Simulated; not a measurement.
# Au2SLu, r2SCAN: a self-consistent calculation at fixed positions

Program: an electronic-structure code (development build), plane waves with its own PAW datasets. The cell is a known structure type with other elements put in, then strained and with its atoms displaced. It was generated, and needn't be a real material.

## Input

Lengths are in Å, energies in eV and positions fractional. Keys for the starting density, mixing and convergence are left out.

```yaml
crystal:
  lattice:
    - [0.017194, 3.298623, 3.18669]
    - [3.473508, -0.11833, 3.322214]
    - [3.409609, 3.370249, -0.054432]
  atoms:
    - { symbol: Au, position: [0.230555, 0.235078, 0.275289] }
    - { symbol: Au, position: [0.760857, 0.736026, 0.740504] }
    - { symbol: S, position: [0.965875, 0.999715, 0.028057] }
    - { symbol: Lu, position: [0.500926, 0.520761, 0.53195] }
kpoints:
  mp_grid: { grid: [5, 5, 5], shift: [0.5, 0.5, 0.5] }
magnetization:
  spin_polarized: false
scf:
  occupations: { method: fermi_dirac }
  lower_state_search: "off"
hamiltonian:
  pseudopotentials: { kind: paw }
  xc: r2scan
basis:
  ecutwfc: 500
```

## Result

- Free energy: -41977.8706 eV per cell, -10494.4677 eV per atom (its zero depends on the PAW datasets)
- Energy extrapolated to zero smearing: -41977.8421 eV per cell
- Valence electrons: 69
- k-points at the start of the run: 63
- Spin: not polarised

Electrons near each atom are the smooth valence density's integral over a sphere (radii in Å: Au 1.40, S 1.32, Lu 1.40). The spheres may overlap, only waves up to 11 Å⁻¹ are summed, and the values aren't ionic charges.

| Atom | Electrons |
|---|---|
| Au 1 | 17.94 |
| Au 2 | 17.98 |
| S 3 | 5.17 |
| Lu 4 | 22.92 |

Long-wave Fourier components of the smooth valence density, as its integral over the cell times exp(-iG·r), in electrons:

| h k l | d, Å | Re | Im |
|---|---|---|---|
| 0 1 0 | 4.012 | -15.7 | 2.59 |
| 0 0 1 | 3.913 | -18.6 | 3.40 |
| 1 1 1 | 3.826 | -14.3 | 6.59 |
| 1 0 0 | 3.798 | -13.1 | 0.95 |
| 0 1 1 | 3.432 | -5.44 | -7.64 |
| 1 0 1 | 3.389 | -4.88 | -3.09 |
| 1 1 0 | 3.277 | -4.25 | -4.82 |
| 1 -1 0 | 2.427 | 35.0 | 0.99 |
| 0 1 -1 | 2.425 | 34.9 | 3.94 |
| 1 2 1 | 2.398 | 33.0 | -3.63 |
| 1 1 2 | 2.396 | 32.6 | -7.41 |
| 1 0 -1 | 2.343 | 33.1 | 4.70 |
| 2 1 1 | 2.292 | 31.9 | -2.77 |
| 0 2 1 | 2.091 | -9.20 | 5.92 |

This state isn't known to be the ground state.
